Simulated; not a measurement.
# Ba4Y2O11Re2, a composed functional: a self-consistent calculation at fixed positions

Program: an electronic-structure code (development build), plane waves with its own PAW datasets. The cell is a crystal's, with a point defect. It was generated, and needn't be a real material.

## Input

Lengths are in Å, energies in eV and positions fractional. Keys for the starting density, mixing and convergence are left out.

```yaml
crystal:
  lattice:
    - [-3.798409, 8.207701, 4.023202]
    - [3.985304, 0.092063, 4.025971]
    - [4.162937, 4.3289, -0.08557]
  atoms:
    - { symbol: Ba, position: [0.127263, 0.376979, 0.251925] }
    - { symbol: Ba, position: [0.619571, 0.876384, 0.251257] }
    - { symbol: Ba, position: [0.376987, 0.116579, 0.746397] }
    - { symbol: Ba, position: [0.881294, 0.62175, 0.75341] }
    - { symbol: "Y", position: [0.254356, 0.754308, 0.509783] }
    - { symbol: "Y", position: [0.744493, 0.250648, 0.507868] }
    - { symbol: O, position: [0.372159, 0.612023, 0.261731] }
    - { symbol: O, position: [0.872984, 0.127421, 0.248409] }
    - { symbol: O, position: [0.118033, 0.863583, 0.265932] }
    - { symbol: O, position: [0.62283, 0.377735, 0.262024] }
    - { symbol: O, position: [0.126677, 0.881772, 0.749151] }
    - { symbol: O, position: [0.632908, 0.378095, 0.746484] }
    - { symbol: O, position: [0.377057, 0.60706, 0.771808] }
    - { symbol: O, position: [0.870938, 0.126888, 0.753342] }
    - { symbol: O, position: [0.625055, 0.876315, 0.757003] }
    - { symbol: O, position: [0.379234, 0.150157, 0.245871] }
    - { symbol: O, position: [0.871806, 0.630704, 0.239439] }
    - { symbol: Re, position: [0.998762, 0.989812, 0.001815], spin: 2.0 }
    - { symbol: Re, position: [0.501448, 0.496855, 0.003705], spin: 2.0 }
kpoints:
  mp_grid: { grid: [2, 4, 4], shift: [0.5, 0.5, 0.0] }
magnetization:
  spin_polarized: true
scf:
  occupations: { method: gaussian, width: 0.1613 }
hamiltonian:
  pseudopotentials: { kind: paw }
  xc:
    exchange: { pbe: { weight: 1.0, kappa: 0.973, mu: 0.1974 } }
    correlation: lyp
basis:
  ecutwfc: 420
```

## Result

- Free energy: -59278.1788 eV per cell, -3119.9041 eV per atom (its zero depends on the PAW datasets)
- Energy extrapolated to zero smearing: -59278.1420 eV per cell
- Valence electrons: 158
- k-points at the start of the run: 16
- Spin: collinear
- Total spin moment of the cell: about 1.4 μB

Electrons near each atom are the smooth valence density's integral over a sphere (radii in Å: Ba 1.40, Y 1.40, O 0.95, Re 1.40). The spheres may overlap, only waves up to 11 Å⁻¹ are summed, and the values aren't ionic charges. The spin moments are the program's own, from other spheres that don't overlap.

| Atom | Electrons | Spin moment, μB |
|---|---|---|
| Ba 1 | 7.43 | 0.02 |
| Ba 2 | 7.42 | 0.00 |
| Ba 3 | 7.43 | 0.01 |
| Ba 4 | 7.42 | 0.02 |
| Y 5 | 9.64 | 0.01 |
| Y 6 | 10.09 | 0.00 |
| O 7 | 5.77 | -0.03 |
| O 8 | 5.74 | 0.10 |
| O 9 | 5.70 | 0.06 |
| O 10 | 5.74 | -0.05 |
| O 11 | 5.82 | 0.07 |
| O 12 | 5.80 | -0.05 |
| O 13 | 5.76 | -0.05 |
| O 14 | 5.71 | 0.08 |
| O 15 | 5.77 | -0.04 |
| O 16 | 5.81 | -0.05 |
| O 17 | 5.76 | 0.20 |
| Re 18 | 13.82 | 1.13 |
| Re 19 | 14.06 | -0.86 |

Long-wave Fourier components of the smooth valence density, as its integral over the cell times exp(-iG·r), in electrons:

| h k l | d, Å | Re | Im |
|---|---|---|---|
| 1 0 0 | 9.247 | -4.91 | 4.65 |
| 1 0 1 | 5.151 | -3.41 | -2.77 |
| 0 1 1 | 4.921 | -4.40 | 6.24 |
| 0 0 1 | 4.896 | 7.08 | -5.04 |
| 0 1 0 | 4.883 | 2.66 | 3.32 |
| 1 1 1 | 4.762 | 8.16 | 6.90 |
| 2 0 0 | 4.623 | 7.34 | 5.27 |
| 1 -1 0 | 4.622 | 7.53 | -6.58 |
| 2 0 1 | 4.186 | 29.4 | 0.07 |
| 1 1 0 | 4.067 | 39.8 | 2.59 |
| 1 -1 -1 | 4.020 | 29.1 | 2.92 |
| 1 0 -1 | 3.804 | 4.10 | 3.62 |
| 2 1 1 | 3.772 | 3.81 | 1.79 |
| 2 -1 0 | 3.650 | -3.43 | -5.46 |

This state isn't known to be the ground state.
